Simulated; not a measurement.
# Pt6Yb2, r2SCAN +U: a self-consistent calculation at fixed positions

Program: an electronic-structure code (development build), plane waves with its own PAW datasets. The cell matches entry 1538195 of the Crystallography Open Database, at 1.030 times its volume per atom.

## Input

Lengths are in Å, energies in eV and positions fractional. Keys for the starting density, mixing and convergence are left out.

```yaml
crystal:
  lattice:
    - [4.07968177, 4.07968177, 0.0]
    - [0.0, 4.07968177, 4.07968177]
    - [4.07968177, 0.0, 4.07968177]
  atoms:
    - { symbol: Pt, position: [0.0, 0.5, 0.0] }
    - { symbol: Pt, position: [0.5, 0.0, 0.5] }
    - { symbol: Pt, position: [0.0, 0.0, 0.5] }
    - { symbol: Pt, position: [0.5, 0.5, 0.0] }
    - { symbol: Pt, position: [0.0, 0.5, 0.5] }
    - { symbol: Pt, position: [0.5, 0.0, 0.0] }
    - { symbol: Yb, position: [0.0, 0.0, 0.0], spin: 1.0 }
    - { symbol: Yb, position: [0.5, 0.5, 0.5], spin: 1.0 }
kpoints:
  mp_grid: { grid: [4, 4, 4], shift: [0.0, 0.0, 0.0] }
magnetization:
  spin_polarized: true
scf:
  occupations: { method: fermi_dirac }
hamiltonian:
  pseudopotentials: { kind: paw }
  xc: r2scan
  hubbard:
    projectors: all-electron-ortho-atomic
    sites: [{ species: Yb, l: f, u: 3.52, j: 0.77 }]
basis:
  ecutwfc: 500
```

## Result

- Free energy: -102839.2773 eV per cell, -12854.9097 eV per atom (its zero depends on the PAW datasets)
- Energy extrapolated to zero smearing: -102839.1544 eV per cell
- Valence electrons: 156
- k-points at the start of the run: 36 (the crystal's symmetry wasn't imposed)
- Spin: collinear
- Total spin moment of the cell: about 1.8 μB

Electrons near each atom are the smooth valence density's integral over a sphere (radii in Å: Pt 1.40, Yb 1.40). The spheres may overlap, only waves up to 11 Å⁻¹ are summed, and the values aren't ionic charges. The spin moments are the program's own, from other spheres that don't overlap.

| Atom | Electrons | Spin moment, μB |
|---|---|---|
| Pt 1 | 17.05 | 0.02 |
| Pt 2 | 17.05 | 0.02 |
| Pt 3 | 17.05 | 0.02 |
| Pt 4 | 17.05 | 0.02 |
| Pt 5 | 17.05 | 0.01 |
| Pt 6 | 17.05 | 0.01 |
| Yb 7 | 22.17 | 0.83 |
| Yb 8 | 22.17 | 0.83 |

Long-wave Fourier components of the smooth valence density, as its integral over the cell times exp(-iG·r), in electrons:

| h k l | d, Å | Re | Im |
|---|---|---|---|
| 0 1 1 | 4.080 | 10.9 | 0.00 |
| 1 0 1 | 4.080 | 10.9 | 0.00 |
| 1 1 0 | 4.080 | 10.9 | 0.00 |
| 0 1 -1 | 2.885 | 10.8 | 0.00 |
| 1 0 -1 | 2.885 | 10.8 | 0.00 |
| 1 1 2 | 2.885 | 10.8 | 0.00 |
| 1 2 1 | 2.885 | 10.8 | 0.00 |
| 1 -1 0 | 2.885 | 10.8 | 0.00 |
| 2 1 1 | 2.885 | 10.8 | 0.00 |
| 0 0 2 | 2.355 | 76.8 | 0.00 |
| 0 2 0 | 2.355 | 76.8 | 0.00 |
| 2 0 0 | 2.355 | 76.8 | 0.00 |
| 2 2 2 | 2.355 | 76.8 | 0.00 |
| 0 2 2 | 2.040 | 63.6 | 0.00 |

This state isn't known to be the ground state.
